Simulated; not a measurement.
# Hg2La2Cs2Se6, a composed functional: a self-consistent calculation at fixed positions

Program: an electronic-structure code (development build), plane waves with its own PAW datasets. The cell is disordered. It was generated, and needn't be a real material.

## Input

Lengths are in Å, energies in eV and positions fractional. Keys for the starting density, mixing and convergence are left out.

```yaml
crystal:
  lattice:
    - [7.163938, 0.567174, -0.482227]
    - [-0.409969, 8.832919, 0.633431]
    - [-0.323127, 1.557081, 6.720424]
  atoms:
    - { symbol: Hg, position: [0.676053, 0.063991, 0.108745] }
    - { symbol: Hg, position: [0.31908, 0.155735, 0.41876] }
    - { symbol: La, position: [0.863704, 0.704716, 0.336865] }
    - { symbol: La, position: [0.364001, 0.813805, 0.319877] }
    - { symbol: Cs, position: [0.108363, 0.829735, 0.793652] }
    - { symbol: Cs, position: [0.790123, 0.247473, 0.493784] }
    - { symbol: Se, position: [0.338977, 0.19629, 0.805926] }
    - { symbol: Se, position: [0.564083, 0.64368, 0.98974] }
    - { symbol: Se, position: [0.011613, 0.468595, 0.102618] }
    - { symbol: Se, position: [0.561543, 0.949494, 0.786855] }
    - { symbol: Se, position: [0.614876, 0.378104, 0.888949] }
    - { symbol: Se, position: [0.091291, 0.446065, 0.743408] }
kpoints:
  mp_grid: { grid: [3, 2, 3], shift: [0.0, 0.5, 0.0] }
magnetization:
  spin_polarized: false
scf:
  occupations: { method: fermi_dirac }
  lower_state_search: "off"
hamiltonian:
  pseudopotentials: { kind: paw }
  xc: { exchange: slater, correlation: vwn5 }
basis:
  ecutwfc: 420
```

## Result

- Free energy: -82515.3647 eV per cell, -6876.2804 eV per atom (its zero depends on the PAW datasets)
- Energy extrapolated to zero smearing: -82515.2110 eV per cell
- Valence electrons: 176
- k-points at the start of the run: 9
- Spin: not polarised

Electrons near each atom are the smooth valence density's integral over a sphere (radii in Å: Hg 1.40, La 1.40, Cs 1.40, Se 1.40). The spheres may overlap, only waves up to 11 Å⁻¹ are summed, and the values aren't ionic charges.

| Atom | Electrons |
|---|---|
| Hg 1 | 18.61 |
| Hg 2 | 18.55 |
| La 3 | 8.15 |
| La 4 | 8.12 |
| Cs 5 | 6.69 |
| Cs 6 | 6.69 |
| Se 7 | 14.85 |
| Se 8 | 14.85 |
| Se 9 | 14.83 |
| Se 10 | 14.92 |
| Se 11 | 14.80 |
| Se 12 | 14.84 |

Long-wave Fourier components of the smooth valence density, as its integral over the cell times exp(-iG·r), in electrons:

| h k l | d, Å | Re | Im |
|---|---|---|---|
| 0 1 0 | 8.452 | 2.35 | -22.4 |
| 1 0 0 | 7.158 | -27.5 | 1.72 |
| 0 0 1 | 6.558 | 30.6 | 15.2 |
| 0 1 1 | 6.153 | -5.04 | -1.20 |
| 1 1 0 | 5.627 | -47.9 | 4.30 |
| 1 -1 0 | 5.312 | -24.8 | -6.02 |
| 1 0 -1 | 5.116 | -28.0 | 37.5 |
| 1 -1 -1 | 4.806 | -11.1 | 12.1 |
| 1 0 1 | 4.597 | -3.75 | 15.4 |
| 0 1 -1 | 4.560 | -28.8 | 12.8 |
| 1 1 1 | 4.538 | 3.98 | -0.80 |
| 0 2 0 | 4.226 | 7.84 | -7.50 |
| 0 2 1 | 4.168 | -2.00 | 10.6 |
| 1 1 -1 | 4.045 | 9.99 | 10.3 |

This state isn't known to be the ground state.
